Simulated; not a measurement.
# Sb11Mn3, PBE: a self-consistent calculation at fixed positions

Program: an electronic-structure code (development build), plane waves with its own PAW datasets. The system is an isolated atom, molecule or cluster in a periodic box.

## Input

Lengths are in Å, energies in eV and positions fractional. Keys for the starting density, mixing and convergence are left out.

```yaml
crystal:
  lattice:
    - [15.198729, 0.0, 0.0]
    - [0.0, 15.529552, 0.0]
    - [0.0, 0.0, 15.768148]
  atoms:
    - { symbol: Sb, position: [0.487032648, 0.495787187, 0.501620251] }
    - { symbol: Mn, position: [0.313023224, 0.484963328, 0.479846057], spin: 4.5 }
    - { symbol: Mn, position: [0.612684104, 0.568289848, 0.396996938], spin: 4.5 }
    - { symbol: Sb, position: [0.632854277, 0.422056426, 0.310220466] }
    - { symbol: Mn, position: [0.585230385, 0.430066281, 0.631999478], spin: 4.5 }
    - { symbol: Sb, position: [0.609481501, 0.281455041, 0.537334971] }
    - { symbol: Sb, position: [0.561887589, 0.580048991, 0.722803813] }
    - { symbol: Sb, position: [0.712418677, 0.498016544, 0.529910988] }
    - { symbol: Sb, position: [0.329877056, 0.463414632, 0.321406739] }
    - { symbol: Sb, position: [0.287581323, 0.508935034, 0.651937265] }
    - { symbol: Sb, position: [0.315835891, 0.655937117, 0.430882431] }
    - { symbol: Sb, position: [0.596274084, 0.718544959, 0.497266927] }
    - { symbol: Sb, position: [0.321521086, 0.318849149, 0.539609328] }
    - { symbol: Sb, position: [0.507610836, 0.633085357, 0.277196187] }
kpoints:
  mp_grid: { grid: [1, 1, 1], shift: [0.0, 0.0, 0.0] }
magnetization:
  spin_polarized: true
scf:
  occupations: { method: fermi_dirac, width: 0.0108 }
hamiltonian:
  pseudopotentials: { kind: paw }
  xc: pbe
basis:
  ecutwfc: 420
```

## Result

- Free energy: -83010.2116 eV per cell, -5929.3008 eV per atom (its zero depends on the PAW datasets)
- Energy extrapolated to zero smearing: -83010.2116 eV per cell
- Valence electrons: 210
- k-points at the start of the run: 1
- Spin: collinear

Electrons near each atom are the smooth valence density's integral over a sphere (radii in Å: Sb 1.40, Mn 1.40). The spheres may overlap, only waves up to 11 Å⁻¹ are summed, and the values aren't ionic charges. The spin moments are the program's own, from other spheres that don't overlap.

| Atom | Electrons | Spin moment, μB |
|---|---|---|
| Sb 1 | 12.94 | -0.07 |
| Mn 2 | 14.28 | -3.12 |
| Mn 3 | 14.17 | 3.33 |
| Sb 4 | 12.87 | 0.06 |
| Mn 5 | 14.03 | 3.64 |
| Sb 6 | 12.87 | -0.36 |
| Sb 7 | 12.87 | -0.37 |
| Sb 8 | 12.90 | -0.15 |
| Sb 9 | 12.91 | 0.20 |
| Sb 10 | 12.85 | 0.23 |
| Sb 11 | 12.84 | 0.26 |
| Sb 12 | 12.83 | 0.18 |
| Sb 13 | 12.85 | 0.20 |
| Sb 14 | 12.86 | -0.24 |

Long-wave Fourier components of the smooth valence density, as its integral over the cell times exp(-iG·r), in electrons:

| h k l | d, Å | Re | Im |
|---|---|---|---|
| 0 0 1 | 15.768 | -147 | -11.2 |
| 0 1 0 | 15.530 | -155 | 5.27 |
| 1 0 0 | 15.199 | -131 | -2.37 |
| 0 1 1 | 11.064 | 117 | 11.4 |
| 0 1 -1 | 11.064 | 89.8 | -5.08 |
| 1 0 1 | 10.943 | 84.0 | 13.4 |
| 1 0 -1 | 10.943 | 90.1 | -5.16 |
| 1 1 0 | 10.862 | 92.2 | -3.07 |
| 1 -1 0 | 10.862 | 96.2 | 15.4 |
| 1 1 1 | 8.945 | -65.9 | -17.8 |
| 1 1 -1 | 8.945 | -46.9 | 3.66 |
| 1 -1 1 | 8.945 | -48.9 | -9.40 |
| 1 -1 -1 | 8.945 | -73.2 | -3.28 |
| 0 0 2 | 7.884 | 40.5 | 3.16 |

This state isn't known to be the ground state.
